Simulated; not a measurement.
# GeCl6Rb2, r2SCAN: a self-consistent calculation at fixed positions

Program: an electronic-structure code (development build), plane waves with its own PAW datasets. The cell is a known structure type with other elements put in, then strained and with its atoms displaced. It was generated, and needn't be a real material.

## Input

Lengths are in Å, energies in eV and positions fractional. Keys for the starting density, mixing and convergence are left out.

```yaml
crystal:
  lattice:
    - [-0.018125, 4.922922, 4.922054]
    - [4.95557, -0.049613, 4.953543]
    - [4.899556, 4.898397, 0.006401]
  atoms:
    - { symbol: Ge, position: [0.962867, 0.018243, 0.012029] }
    - { symbol: Cl, position: [0.730249, 0.250187, 0.260811] }
    - { symbol: Cl, position: [0.242941, 0.778814, 0.254119] }
    - { symbol: Cl, position: [0.258344, 0.734942, 0.789818] }
    - { symbol: Cl, position: [0.742291, 0.226703, 0.763553] }
    - { symbol: Cl, position: [0.283642, 0.253423, 0.730806] }
    - { symbol: Cl, position: [0.763313, 0.736732, 0.231558] }
    - { symbol: Rb, position: [0.238759, 0.243002, 0.259157] }
    - { symbol: Rb, position: [0.755292, 0.755046, 0.752896] }
kpoints:
  mp_grid: { grid: [3, 3, 3], shift: [0.5, 0.5, 0.5] }
magnetization:
  spin_polarized: false
scf:
  occupations: { method: gaussian, width: 0.1375 }
  lower_state_search: "off"
hamiltonian:
  pseudopotentials: { kind: paw }
  xc: r2scan
basis:
  ecutwfc: 500
```

## Result

- Free energy: -17373.3140 eV per cell, -1930.3682 eV per atom (its zero depends on the PAW datasets)
- Energy extrapolated to zero smearing: -17373.3140 eV per cell
- Valence electrons: 74
- k-points at the start of the run: 14
- Spin: not polarised

Electrons near each atom are the smooth valence density's integral over a sphere (radii in Å: Ge 1.40, Cl 1.28, Rb 1.40). The spheres may overlap, only waves up to 11 Å⁻¹ are summed, and the values aren't ionic charges.

| Atom | Electrons |
|---|---|
| Ge 1 | 12.63 |
| Cl 2 | 6.18 |
| Cl 3 | 6.16 |
| Cl 4 | 6.17 |
| Cl 5 | 6.20 |
| Cl 6 | 6.14 |
| Cl 7 | 6.20 |
| Rb 8 | 7.46 |
| Rb 9 | 7.46 |

Long-wave Fourier components of the smooth valence density, as the integral over the cell of the density times exp(-iG·r), in electrons:

| h k l | d, Å | Re | Im |
|---|---|---|---|
| 0 1 0 | 5.752 | 13.3 | -1.33 |
| 1 0 0 | 5.703 | 10.7 | 2.63 |
| 1 1 1 | 5.675 | 9.75 | 0.38 |
| 0 0 1 | 5.665 | 13.2 | -1.05 |
| 0 1 1 | 4.936 | 9.27 | 0.25 |
| 1 0 1 | 4.935 | 9.24 | 0.54 |
| 1 1 0 | 4.934 | 9.47 | 3.54 |
| 1 -1 0 | 3.516 | 11.0 | 1.71 |
| 1 2 1 | 3.503 | 11.2 | -1.20 |
| 0 1 -1 | 3.498 | 11.5 | 2.15 |
| 2 1 1 | 3.481 | 11.0 | 3.59 |
| 1 0 -1 | 3.477 | 11.4 | 5.13 |
| 1 1 2 | 3.464 | 11.9 | 2.75 |
| 0 2 1 | 2.996 | 9.91 | -3.12 |

This state isn't known to be the ground state.
